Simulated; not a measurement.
# DyBr6LiRb2, PBE +U: a self-consistent calculation at fixed positions

Program: an electronic-structure code (development build), plane waves with its own PAW datasets. The cell is strained, with displaced atoms. It was generated, and needn't be a real material.

## Input

Lengths are in Å, energies in eV and positions fractional. Keys for the starting density, mixing and convergence are left out.

```yaml
crystal:
  lattice:
    - [-0.015128, 7.618451, 0.004519]
    - [7.730573, -0.015128, -0.007772]
    - [3.863291, 3.798424, -5.511306]
  atoms:
    - { symbol: Dy, position: [0.002231, 0.99336, 0.014643], spin: 3.5 }
    - { symbol: Br, position: [0.289802, 0.242136, 0.496935] }
    - { symbol: Br, position: [0.749457, 0.767018, 0.494338] }
    - { symbol: Li, position: [0.507178, 0.50405, 0.971516] }
    - { symbol: Br, position: [0.268708, 0.273636, 0.01823] }
    - { symbol: Br, position: [0.224188, 0.700957, 0.081251] }
    - { symbol: Br, position: [0.740274, 0.760916, 0.006391] }
    - { symbol: Br, position: [0.771455, 0.293534, 0.997805] }
    - { symbol: Rb, position: [0.764882, 0.254206, 0.504439] }
    - { symbol: Rb, position: [0.25676, 0.767606, 0.481554] }
  symmetry: { detect: false, time_reversal: true }
kpoints:
  mp_grid: { grid: [3, 3, 3], shift: [0.0, 0.5, 0.5] }
magnetization:
  spin_polarized: true
scf:
  occupations: { method: methfessel_paxton, width: 0.2619 }
hamiltonian:
  pseudopotentials: { kind: paw }
  xc: pbe
  hubbard: { projectors: atomic, sites: [{ species: Dy, l: f, u_eff: 2.16 }] }
basis:
  ecutwfc: 420
```

## Result

- Free energy: -34060.8627 eV per cell, -3406.0863 eV per atom (its zero depends on the PAW datasets)
- Energy extrapolated to zero smearing: -34060.8645 eV per cell
- Valence electrons: 83
- k-points at the start of the run: 14
- Spin: collinear
- Total spin moment of the cell: about 5.0 μB

Electrons near each atom are the smooth valence density's integral over a sphere (radii in Å: Dy 1.40, Br 1.40, Li 1.40, Rb 1.40). The spheres may overlap, only waves up to 11 Å⁻¹ are summed, and the values aren't ionic charges. The spin moments are the program's own, from other spheres that don't overlap.

| Atom | Electrons | Spin moment, μB |
|---|---|---|
| Dy 1 | 17.67 | 4.90 |
| Br 2 | 6.10 | 0.01 |
| Br 3 | 6.16 | 0.01 |
| Li 4 | 2.77 | 0.00 |
| Br 5 | 6.14 | 0.00 |
| Br 6 | 6.12 | 0.00 |
| Br 7 | 6.12 | 0.01 |
| Br 8 | 6.11 | 0.01 |
| Rb 9 | 7.43 | 0.00 |
| Rb 10 | 7.43 | 0.00 |

Eigenvalues of the Hubbard occupation matrices (spin up; spin down):

- Dy 1 4f: 1.00 1.00 1.00 1.00 1.00 1.00 1.00; 0.01 0.02 0.02 0.06 0.06 1.00 1.00

Long-wave Fourier components of the smooth valence density, as its integral over the cell times exp(-iG·r), in electrons:

| h k l | d, Å | Re | Im |
|---|---|---|---|
| 0 1 1 | 6.335 | 13.3 | -1.02 |
| 0 1 0 | 6.322 | 12.6 | 0.63 |
| 1 0 0 | 6.270 | 14.4 | 0.03 |
| 1 0 1 | 6.263 | 12.2 | -1.78 |
| 0 0 1 | 5.510 | 15.7 | -5.48 |
| 1 -1 0 | 5.437 | 16.1 | -1.10 |
| 1 1 1 | 5.416 | 16.3 | -0.91 |
| 1 -1 -1 | 3.874 | 19.3 | -0.07 |
| 1 -1 1 | 3.866 | 19.7 | 1.17 |
| 0 2 1 | 3.865 | 19.8 | 3.08 |
| 1 1 2 | 3.863 | 18.2 | -2.68 |
| 1 1 0 | 3.861 | 18.3 | 1.48 |
| 2 0 1 | 3.809 | 18.6 | -1.31 |
| 0 1 2 | 3.320 | 11.5 | -3.12 |

This state isn't known to be the ground state. An open f shell has many self-consistent states, and a run often ends in a higher one.
